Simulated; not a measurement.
# TmBr, a composed functional +U: a self-consistent calculation at fixed positions

Program: an electronic-structure code (development build), plane waves with its own PAW datasets. The cell is a known structure type with other elements put in, at an estimated volume. It was generated, and needn't be a real material.

## Input

Lengths are in Å, energies in eV and positions fractional. Keys for the starting density, mixing and convergence are left out.

```yaml
crystal:
  lattice:
    - [0.0, 2.997563, 2.997563]
    - [2.997563, 0.0, 2.997563]
    - [2.997563, 2.997563, 0.0]
  atoms:
    - { symbol: Tm, position: [0.0, 0.0, 0.0] }
    - { symbol: Br, position: [0.5, 0.5, 0.5] }
kpoints:
  mp_grid: { grid: [5, 5, 5], shift: [0.0, 0.0, 0.0] }
magnetization:
  spin_polarized: false
scf:
  occupations: { method: methfessel_paxton, width: 0.1243 }
hamiltonian:
  pseudopotentials: { kind: paw }
  xc: { exchange: { b88: 0.7, rpw86: 0.3 }, correlation: lyp }
  hubbard:
    projectors: all-electron-ortho-atomic
    sites: [{ species: Tm, l: f, u_eff: 2.86 }]
basis:
  ecutwfc: 420
```

## Result

- Free energy: -15747.6041 eV per cell, -7873.8021 eV per atom (its zero depends on the PAW datasets)
- Energy extrapolated to zero smearing: -15747.6003 eV per cell
- Valence electrons: 30
- k-points at the start of the run: 10
- Spin: not polarised

Electrons near each atom are the smooth valence density's integral over a sphere (radii in Å: Tm 1.40, Br 1.40). The spheres may overlap, only waves up to 11 Å⁻¹ are summed, and the values aren't ionic charges.

| Atom | Electrons |
|---|---|
| Tm 1 | 21.07 |
| Br 2 | 6.20 |

Eigenvalues of the Hubbard occupation matrices (for one spin):

- Tm 1 4f: 0.63 0.98 0.98 0.98 0.99 0.99 0.99

Long-wave Fourier components of the smooth valence density, as its integral over the cell times exp(-iG·r), in electrons:

| h k l | d, Å | Re | Im |
|---|---|---|---|
| 0 1 0 | 3.461 | 13.5 | 0.00 |
| 1 0 0 | 3.461 | 13.5 | 0.00 |
| 0 0 1 | 3.461 | 13.5 | 0.00 |
| 1 1 1 | 3.461 | 13.5 | 0.00 |
| 0 1 1 | 2.998 | 18.8 | 0.00 |
| 1 0 1 | 2.998 | 18.8 | 0.00 |
| 1 1 0 | 2.998 | 18.8 | 0.00 |
| 1 -1 0 | 2.120 | 13.5 | 0.00 |
| 0 1 -1 | 2.120 | 13.5 | 0.00 |
| 1 0 -1 | 2.120 | 13.5 | 0.00 |
| 1 2 1 | 2.120 | 13.5 | 0.00 |
| 2 1 1 | 2.120 | 13.5 | 0.00 |
| 1 1 2 | 2.120 | 13.5 | 0.00 |
| 0 2 1 | 1.808 | 10.2 | 0.00 |

This state isn't known to be the ground state.
